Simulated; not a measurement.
# Tl2Br2, r2SCAN: a self-consistent calculation at fixed positions

Program: an electronic-structure code (development build), plane waves with its own PAW datasets. The cell is a known structure type with other elements put in, at an estimated volume, with no exact symmetry. It was generated, and needn't be a real material.

## Input

Lengths are in Å, energies in eV and positions fractional. Keys for the starting density, mixing and convergence are left out.

```yaml
crystal:
  lattice:
    - [4.0310966, -0.06170456, -3.98019643]
    - [-0.04135677, 4.00747811, 0.02034678]
    - [4.0424877, -0.02100998, 3.99158753]
  atoms:
    - { symbol: Tl, position: [0.992932, 0.976093, 0.973498] }
    - { symbol: Tl, position: [0.482257, 0.001014, 0.518138] }
    - { symbol: Br, position: [0.993362, 0.4865, 0.506603] }
    - { symbol: Br, position: [0.506957, 0.491189, 0.002093] }
kpoints:
  mp_grid: { grid: [3, 5, 3], shift: [0.5, 0.5, 0.5] }
magnetization:
  spin_polarized: false
scf:
  occupations: { method: methfessel_paxton, width: 0.0706 }
  lower_state_search: "off"
hamiltonian:
  pseudopotentials: { kind: paw }
  xc: r2scan
basis:
  ecutwfc: 500
```

## Result

- Free energy: -28506.7383 eV per cell, -7126.6846 eV per atom (its zero depends on the PAW datasets)
- Energy extrapolated to zero smearing: -28506.7383 eV per cell
- Valence electrons: 40
- k-points at the start of the run: 23
- Spin: not polarised

Electrons near each atom are the smooth valence density's integral over a sphere (radii in Å: Tl 1.40, Br 1.40). The spheres may overlap, only waves up to 11 Å⁻¹ are summed, and the values aren't ionic charges.

| Atom | Electrons |
|---|---|
| Tl 1 | 11.12 |
| Tl 2 | 11.12 |
| Br 3 | 6.06 |
| Br 4 | 6.06 |

Long-wave Fourier components of the smooth valence density, as the integral over the cell of the density times exp(-iG·r), in electrons:

| h k l | d, Å | Re | Im |
|---|---|---|---|
| 0 0 1 | 5.681 | -0.07 | 3.09 |
| 1 0 0 | 5.663 | 0.06 | -0.23 |
| 1 0 1 | 4.036 | 8.74 | 2.07 |
| 0 1 0 | 4.007 | 8.83 | 0.65 |
| 1 0 -1 | 3.986 | 8.62 | 0.66 |
| 1 -1 0 | 3.305 | 0.00 | -1.88 |
| 0 1 -1 | 3.285 | 0.02 | -0.73 |
| 0 1 1 | 3.263 | -0.32 | 3.22 |
| 1 1 0 | 3.238 | -0.07 | 0.27 |
| 1 -1 1 | 2.873 | 18.5 | -0.11 |
| 1 -1 -1 | 2.840 | 17.8 | -0.48 |
| 0 0 2 | 2.840 | 17.7 | 0.37 |
| 2 0 0 | 2.832 | 17.9 | 1.99 |
| 1 1 1 | 2.815 | 17.6 | 2.42 |

This state isn't known to be the ground state.
